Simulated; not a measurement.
# Be4C2CoPt3, r2SCAN: a self-consistent calculation at fixed positions

Program: an electronic-structure code (development build), plane waves with its own PAW datasets. The cell is a stack of two films. It was generated, and needn't be a real material.

## Input

Lengths are in Å, energies in eV and positions fractional. Keys for the starting density, mixing and convergence are left out.

```yaml
crystal:
  lattice:
    - [3.604661, -0.013523, 0.025804]
    - [-0.016011, 4.155711, 0.017591]
    - [0.056464, 0.032511, 7.738492]
  atoms:
    - { symbol: Be, position: [0.929569, 0.573061, 0.090026] }
    - { symbol: Be, position: [0.42491, 0.055797, 0.289205] }
    - { symbol: Be, position: [0.94552, 0.060624, 0.088452] }
    - { symbol: Be, position: [0.437314, 0.577182, 0.282333] }
    - { symbol: C, position: [0.414826, 0.314813, 0.099974] }
    - { symbol: C, position: [0.91299, 0.821232, 0.293091] }
    - { symbol: Co, position: [0.572161, 0.386741, 0.854642] }
    - { symbol: Pt, position: [0.568588, 0.894178, 0.586353] }
    - { symbol: Pt, position: [0.05216, 0.40227, 0.589694] }
    - { symbol: Pt, position: [0.093985, 0.889872, 0.849665] }
kpoints:
  mp_grid: { grid: [5, 4, 3], shift: [0.5, 0.5, 0.0] }
magnetization:
  spin_polarized: true
scf:
  occupations: { method: fermi_dirac }
hamiltonian:
  pseudopotentials: { kind: paw }
  xc: r2scan
basis:
  ecutwfc: 500
```

## Result

- Free energy: -43614.8126 eV per cell, -4361.4813 eV per atom (its zero depends on the PAW datasets)
- Energy extrapolated to zero smearing: -43614.7372 eV per cell
- Valence electrons: 87
- k-points at the start of the run: 30
- Spin: collinear
- Total spin moment of the cell: about 2.6 μB

Electrons near each atom are the smooth valence density's integral over a sphere (radii in Å: Be 1.31, C 1.06, Co 1.39, Pt 1.40). The spheres may overlap, only waves up to 11 Å⁻¹ are summed, and the values aren't ionic charges. The spin moments are the program's own, from other spheres that don't overlap.

| Atom | Electrons | Spin moment, μB |
|---|---|---|
| Be 1 | 2.50 | 0.00 |
| Be 2 | 2.46 | 0.01 |
| Be 3 | 2.89 | 0.00 |
| Be 4 | 2.39 | 0.01 |
| C 5 | 3.86 | 0.05 |
| C 6 | 3.69 | 0.04 |
| Co 7 | 16.54 | 2.00 |
| Pt 8 | 17.00 | 0.09 |
| Pt 9 | 16.94 | 0.13 |
| Pt 10 | 17.18 | 0.10 |

Long-wave Fourier components of the smooth valence density, as its integral over the cell times exp(-iG·r), in electrons:

| h k l | d, Å | Re | Im |
|---|---|---|---|
| 0 0 1 | 7.738 | -4.56 | 32.9 |
| 0 1 0 | 4.155 | -0.44 | 0.14 |
| 0 0 2 | 3.869 | 1.77 | 0.27 |
| 0 1 1 | 3.674 | -0.15 | -5.13 |
| 0 1 -1 | 3.648 | -3.03 | -2.61 |
| 1 0 0 | 3.604 | -1.15 | 0.11 |
| 1 0 1 | 3.285 | -2.21 | -3.41 |
| 1 0 -1 | 3.249 | -3.18 | -0.87 |
| 0 1 2 | 2.844 | -2.31 | -1.48 |
| 0 1 -2 | 2.820 | 0.29 | -2.41 |
| 1 -1 0 | 2.733 | 0.79 | -6.11 |
| 1 1 0 | 2.712 | 1.77 | 3.15 |
| 1 0 2 | 2.656 | -1.46 | -1.31 |
| 1 0 -2 | 2.618 | -0.70 | 1.40 |

This state isn't known to be the ground state.
